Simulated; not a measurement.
# TiS2Li, a composed functional: a self-consistent calculation at fixed positions

Program: an electronic-structure code (development build), plane waves with its own PAW datasets. The cell is strained, with displaced atoms. It was generated, and needn't be a real material.

## Input

Lengths are in Å, energies in eV and positions fractional. Keys for the starting density, mixing and convergence are left out.

```yaml
crystal:
  lattice:
    - [1.668289, 2.819145, -0.060086]
    - [-1.765782, 2.875432, -0.003081]
    - [-0.101979, -0.065241, 6.360195]
  atoms:
    - { symbol: Ti, position: [0.953328, 0.995175, 0.994063] }
    - { symbol: S, position: [0.359423, 0.354319, 0.236415] }
    - { symbol: S, position: [0.651324, 0.676372, 0.762852] }
    - { symbol: Li, position: [0.016772, 0.97874, 0.493323] }
kpoints:
  mp_grid: { grid: [4, 4, 2], shift: [0, 0, 0] }
magnetization:
  spin_polarized: false
scf:
  occupations: { method: fermi_dirac, width: 0.0155 }
hamiltonian:
  pseudopotentials: { kind: paw }
  xc: { exchange: pbe, correlation: pbe, exx: { coeff: 0.391 } }
basis:
  ecutwfc: 420
```

## Result

The hybrid ran on the mesh above. Its free energy and density were then corrected to a 6×6×3 mesh, by adding the change that a PBE run showed between the two meshes.

- Free energy: -4516.1658 eV per cell, -1129.0414 eV per atom (its zero depends on the PAW datasets)
- Valence electrons: 27
- k-points at the start of the run: 20
- Spin: not polarised

Electrons near each atom are the smooth valence density's integral over a sphere (radii in Å: Ti 1.40, S 1.32, Li 1.40). The spheres may overlap, only waves up to 11 Å⁻¹ are summed, and the values aren't ionic charges.

| Atom | Electrons |
|---|---|
| Ti 1 | 11.03 |
| S 2 | 5.52 |
| S 3 | 5.56 |
| Li 4 | 2.83 |

Long-wave Fourier components of the smooth valence density, as its integral over the cell times exp(-iG·r), in electrons:

| h k l | d, Å | Re | Im |
|---|---|---|---|
| 0 0 1 | 6.356 | 8.71 | 0.28 |
| 0 0 2 | 3.178 | 3.51 | 0.70 |
| 0 1 0 | 2.984 | 6.22 | 0.74 |
| 1 0 0 | 2.895 | 5.44 | 1.94 |
| 1 1 0 | 2.846 | 6.65 | 2.48 |
| 0 1 1 | 2.719 | 0.94 | 0.52 |
| 0 1 -1 | 2.683 | 8.19 | -0.54 |
| 1 0 -1 | 2.675 | 7.71 | 1.82 |
| 1 1 -1 | 2.619 | 0.55 | 2.39 |
| 1 0 1 | 2.597 | 0.94 | 2.31 |
| 1 1 1 | 2.576 | 7.62 | 1.66 |
| 0 1 2 | 2.194 | 7.61 | 0.81 |
| 1 0 -2 | 2.183 | 8.38 | 0.75 |
| 0 1 -2 | 2.157 | 8.18 | -0.31 |

This state isn't known to be the ground state.
